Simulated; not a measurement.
# SnRbI3, a composed functional +U: a self-consistent calculation at fixed positions

Program: an electronic-structure code (development build), plane waves with its own PAW datasets. The cell is a known structure type with other elements put in, at an estimated volume. It was generated, and needn't be a real material.

## Input

Lengths are in Å, energies in eV and positions fractional. Keys for the starting density, mixing and convergence are left out.

```yaml
crystal:
  lattice:
    - [6.061346, 0.0, 0.0]
    - [0.0, 6.061346, 0.0]
    - [0.0, 0.0, 6.061346]
  atoms:
    - { symbol: Sn, position: [0.0, 0.0, 0.0] }
    - { symbol: Rb, position: [0.5, 0.5, 0.5] }
    - { symbol: I, position: [0.5, 0.0, 0.0] }
    - { symbol: I, position: [0.0, 0.5, 0.0] }
    - { symbol: I, position: [0.0, 0.0, 0.5] }
kpoints:
  mp_grid: { grid: [3, 3, 3], shift: [0.0, 0.0, 0.0] }
magnetization:
  spin_polarized: false
scf:
  occupations: { method: fermi_dirac }
  lower_state_search: "off"
hamiltonian:
  pseudopotentials: { kind: paw }
  xc: { exchange: r2scan, correlation: pbesol }
  hubbard:
    projectors: all-electron-ortho-atomic
    sites: [{ species: I, l: p, u_eff: 5.17 }]
basis:
  ecutwfc: 500
```

## Result

- Free energy: -31947.5859 eV per cell, -6389.5172 eV per atom (its zero depends on the PAW datasets)
- Energy extrapolated to zero smearing: -31947.5859 eV per cell
- Valence electrons: 74
- k-points at the start of the run: 4
- Spin: not polarised

Electrons near each atom are the smooth valence density's integral over a sphere (radii in Å: Sn 1.40, Rb 1.40, I 1.40). The spheres may overlap, only waves up to 11 Å⁻¹ are summed, and the values aren't ionic charges.

| Atom | Electrons |
|---|---|
| Sn 1 | 11.96 |
| Rb 2 | 7.42 |
| I 3 | 15.21 |
| I 4 | 15.21 |
| I 5 | 15.21 |

Eigenvalues of the Hubbard occupation matrices (for one spin):

- I 3 5p: 0.81 0.98 0.98
- I 4 5p: 0.81 0.98 0.98
- I 5 5p: 0.81 0.98 0.98

Long-wave Fourier components of the smooth valence density, as the integral over the cell of the density times exp(-iG·r), in electrons:

| h k l | d, Å | Re | Im |
|---|---|---|---|
| 0 0 1 | 6.061 | 19.5 | 0.00 |
| 0 1 0 | 6.061 | 19.5 | 0.00 |
| 1 0 0 | 6.061 | 19.5 | 0.00 |
| 0 1 1 | 4.286 | 2.94 | 0.00 |
| 0 1 -1 | 4.286 | 2.94 | 0.00 |
| 1 0 1 | 4.286 | 2.94 | 0.00 |
| 1 0 -1 | 4.286 | 2.94 | 0.00 |
| 1 1 0 | 4.286 | 2.94 | 0.00 |
| 1 -1 0 | 4.286 | 2.94 | 0.00 |
| 1 1 1 | 3.499 | -30.3 | 0.00 |
| 1 1 -1 | 3.499 | -30.3 | 0.00 |
| 1 -1 1 | 3.499 | -30.3 | 0.00 |
| 1 -1 -1 | 3.499 | -30.3 | 0.00 |
| 0 0 2 | 3.031 | 43.1 | 0.00 |

This state isn't known to be the ground state.
